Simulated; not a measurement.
# WF5, r2SCAN: a self-consistent calculation at fixed positions

Program: an electronic-structure code (development build), plane waves with its own PAW datasets. The system is an isolated atom, molecule or cluster in a periodic box.

## Input

Lengths are in Å, energies in eV and positions fractional. Keys for the starting density, mixing and convergence are left out.

```yaml
crystal:
  lattice:
    - [15.144766, 0.0, 0.0]
    - [0.0, 15.144766, 0.0]
    - [0.0, 0.0, 15.144766]
  atoms:
    - { symbol: W, position: [0.5, 0.5, 0.5] }
    - { symbol: F, position: [0.645647884, 0.5, 0.5] }
    - { symbol: F, position: [0.427176058, 0.626134767, 0.5] }
    - { symbol: F, position: [0.427176058, 0.373865233, 0.5] }
    - { symbol: F, position: [0.5, 0.5, 0.645647884] }
    - { symbol: F, position: [0.5, 0.5, 0.354352116] }
kpoints:
  mp_grid: { grid: [1, 1, 1], shift: [0.0, 0.0, 0.0] }
magnetization:
  spin_polarized: false
scf:
  occupations: { method: gaussian, width: 0.0527 }
  lower_state_search: "off"
hamiltonian:
  pseudopotentials: { kind: paw }
  xc: r2scan
basis:
  ecutwfc: 500
```

## Result

- Free energy: -14439.6569 eV per cell, -2406.6095 eV per atom (its zero depends on the PAW datasets)
- Energy extrapolated to zero smearing: -14439.6332 eV per cell
- Valence electrons: 49
- k-points at the start of the run: 1
- Spin: not polarised

Electrons near each atom are the smooth valence density's integral over a sphere (radii in Å: W 1.40, F 0.96). The spheres may overlap, only waves up to 11 Å⁻¹ are summed, and the values aren't ionic charges.

| Atom | Electrons |
|---|---|
| W 1 | 11.44 |
| F 2 | 6.55 |
| F 3 | 6.55 |
| F 4 | 6.55 |
| F 5 | 6.56 |
| F 6 | 6.56 |

Long-wave Fourier components of the smooth valence density, as its integral over the cell times exp(-iG·r), in electrons:

| h k l | d, Å | Re | Im |
|---|---|---|---|
| 0 0 1 | 15.145 | -42.6 | 0.00 |
| 0 1 0 | 15.145 | -44.0 | 0.00 |
| 1 0 0 | 15.145 | -44.0 | -0.65 |
| 0 1 1 | 10.709 | 37.7 | 0.00 |
| 0 1 -1 | 10.709 | 37.7 | 0.00 |
| 1 0 1 | 10.709 | 37.7 | 0.64 |
| 1 0 -1 | 10.709 | 37.7 | 0.64 |
| 1 1 0 | 10.709 | 39.5 | -1.22 |
| 1 -1 0 | 10.709 | 39.5 | -1.22 |
| 1 1 1 | 8.744 | -33.4 | 1.20 |
| 1 1 -1 | 8.744 | -33.4 | 1.20 |
| 1 -1 1 | 8.744 | -33.4 | 1.20 |
| 1 -1 -1 | 8.744 | -33.4 | 1.20 |
| 0 0 2 | 7.572 | 28.5 | 0.00 |

This state isn't known to be the ground state.
